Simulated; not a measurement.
# SiPH5, a composed functional: a self-consistent calculation at fixed positions

Program: an electronic-structure code (development build), plane waves with its own PAW datasets. The system is an isolated atom, molecule or cluster in a periodic box.

## Input

Lengths are in Å, energies in eV and positions fractional. Keys for the starting density, mixing and convergence are left out.

```yaml
crystal:
  lattice:
    - [12.180591, 0.0, 0.0]
    - [0.0, 11.487143, 0.0]
    - [0.0, 0.0, 12.0022]
  atoms:
    - { symbol: Si, position: [0.455618986, 0.517154401, 0.440090781], spin: 0.5 }
    - { symbol: P, position: [0.49690295, 0.495608938, 0.621521763], spin: 0.5 }
    - { symbol: H, position: [0.542247882, 0.526434851, 0.375656061] }
    - { symbol: H, position: [0.389904657, 0.615415748, 0.426824156] }
    - { symbol: H, position: [0.391824368, 0.413031315, 0.412432773] }
    - { symbol: H, position: [0.610095343, 0.478241225, 0.599395844] }
    - { symbol: H, position: [0.467127864, 0.384584252, 0.624343939] }
kpoints:
  mp_grid: { grid: [1, 1, 1], shift: [0.0, 0.0, 0.0] }
magnetization:
  spin_polarized: true
scf:
  occupations: { method: gaussian, width: 0.0158 }
hamiltonian:
  pseudopotentials: { kind: paw }
  xc:
    exchange: { pbe: { weight: 1.0, kappa: 0.507, mu: 0.1988 } }
    correlation: pbe
basis:
  ecutwfc: 420
total_charge: 1
```

## Result

- Free energy: -1448.7400 eV per cell, -206.9629 eV per atom (its zero depends on the PAW datasets)
- Energy extrapolated to zero smearing: -1448.7400 eV per cell
- Valence electrons: 13
- k-points at the start of the run: 1
- Spin: collinear
- Total spin moment of the cell: about 1.0 μB

Electrons near each atom are the smooth valence density's integral over a sphere (radii in Å: Si 1.40, P 1.39, H 0.66). The spheres may overlap, only waves up to 11 Å⁻¹ are summed, and the values aren't ionic charges. The spin moments are the program's own, from other spheres that don't overlap.

| Atom | Electrons | Spin moment, μB |
|---|---|---|
| Si 1 | 4.19 | 0.01 |
| P 2 | 4.80 | 0.07 |
| H 3 | 0.81 | 0.02 |
| H 4 | 0.75 | 0.01 |
| H 5 | 0.69 | 0.05 |
| H 6 | 0.70 | 0.01 |
| H 7 | 0.78 | 0.01 |

Long-wave Fourier components of the smooth valence density, as its integral over the cell times exp(-iG·r), in electrons:

| h k l | d, Å | Re | Im |
|---|---|---|---|
| 1 0 0 | 12.181 | -11.6 | -1.60 |
| 0 0 1 | 12.002 | -10.1 | 1.26 |
| 0 1 0 | 11.487 | -11.7 | -0.17 |
| 1 0 1 | 8.549 | 8.06 | 0.09 |
| 1 0 -1 | 8.549 | 9.77 | 2.76 |
| 1 1 0 | 8.357 | 10.5 | 1.43 |
| 1 -1 0 | 8.357 | 10.3 | 1.04 |
| 0 1 1 | 8.299 | 9.85 | -1.20 |
| 0 1 -1 | 8.299 | 8.19 | 1.23 |
| 1 1 1 | 6.858 | -8.17 | 0.03 |
| 1 1 -1 | 6.858 | -8.13 | -2.36 |
| 1 -1 1 | 6.858 | -6.38 | 0.24 |
| 1 -1 -1 | 6.858 | -9.38 | -2.38 |
| 2 0 0 | 6.090 | 8.05 | 2.41 |

This state isn't known to be the ground state.
